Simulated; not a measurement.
# Sn2Ir2O8, LDA: a self-consistent calculation at fixed positions

Program: an electronic-structure code (development build), plane waves with its own PAW datasets. The cell is a known structure type with other elements put in, at an estimated volume. It was generated, and needn't be a real material.

## Input

Lengths are in Å, energies in eV and positions fractional. Keys for the starting density, mixing and convergence are left out.

```yaml
crystal:
  lattice:
    - [0.0, 4.66003807, 0.0]
    - [9.32007613, 0.0, 0.0]
    - [2.33001903, 2.33001903, -3.57140538]
  atoms:
    - { symbol: Sn, position: [0.0, 0.0, 0.0] }
    - { symbol: Sn, position: [0.0, 0.5, 0.0] }
    - { symbol: Ir, position: [0.75, 0.125, 0.5] }
    - { symbol: Ir, position: [0.75, 0.625, 0.5] }
    - { symbol: O, position: [0.391, 0.1345, 0.738] }
    - { symbol: O, position: [0.391, 0.6345, 0.738] }
    - { symbol: O, position: [0.731, 0.0645, 0.262] }
    - { symbol: O, position: [0.731, 0.5645, 0.262] }
    - { symbol: O, position: [0.871, 0.4965, 0.738] }
    - { symbol: O, position: [0.871, 0.9965, 0.738] }
    - { symbol: O, position: [0.007, 0.3045, 0.262] }
    - { symbol: O, position: [0.007, 0.8045, 0.262] }
kpoints:
  mp_grid: { grid: [5, 3, 5], shift: [0.0, 0.0, 0.5] }
magnetization:
  spin_polarized: true
  magnetic_field: -9.77
scf:
  occupations: { method: fermi_dirac, width: 0.0112 }
hamiltonian:
  pseudopotentials: { kind: paw }
  xc: lda
basis:
  ecutwfc: 420
```

## Result

- Free energy: -39469.8955 eV per cell, -3289.1580 eV per atom (its zero depends on the PAW datasets)
- Energy extrapolated to zero smearing: -39469.8943 eV per cell
- Valence electrons: 110
- k-points at the start of the run: 38
- Spin: collinear, with every site's spin moment under 0.01 μB

Electrons near each atom are the smooth valence density's integral over a sphere (radii in Å: Sn 1.40, Ir 1.40, O 0.95). The spheres may overlap, only waves up to 11 Å⁻¹ are summed, and the values aren't ionic charges.

| Atom | Electrons |
|---|---|
| Sn 1 | 16.08 |
| Sn 2 | 16.08 |
| Ir 3 | 21.24 |
| Ir 4 | 21.24 |
| O 5 | 6.51 |
| O 6 | 6.51 |
| O 7 | 6.51 |
| O 8 | 6.51 |
| O 9 | 6.51 |
| O 10 | 6.51 |
| O 11 | 6.51 |
| O 12 | 6.51 |

Long-wave Fourier components of the smooth valence density, as its integral over the cell times exp(-iG·r), in electrons:

| h k l | d, Å | Re | Im |
|---|---|---|---|
| 1 0 0 | 3.903 | 27.4 | 34.2 |
| 0 2 0 | 3.903 | 27.4 | -34.2 |
| 1 0 1 | 3.903 | 27.4 | -34.2 |
| 0 2 1 | 3.903 | 27.4 | 34.2 |
| 0 0 1 | 3.571 | -7.00 | 0.01 |
| 1 2 1 | 3.295 | -5.29 | 0.00 |
| 1 -2 0 | 3.295 | -5.29 | 0.00 |
| 1 2 0 | 2.422 | 29.0 | 23.5 |
| 1 -2 -1 | 2.422 | 29.0 | -23.5 |
| 1 -2 1 | 2.422 | 29.0 | 23.4 |
| 1 2 2 | 2.422 | 29.0 | -23.5 |
| 2 0 1 | 2.330 | 10.7 | 0.00 |
| 0 4 1 | 2.330 | 10.7 | 0.00 |
| 1 0 -1 | 2.120 | 5.25 | -6.86 |

This state isn't known to be the ground state.
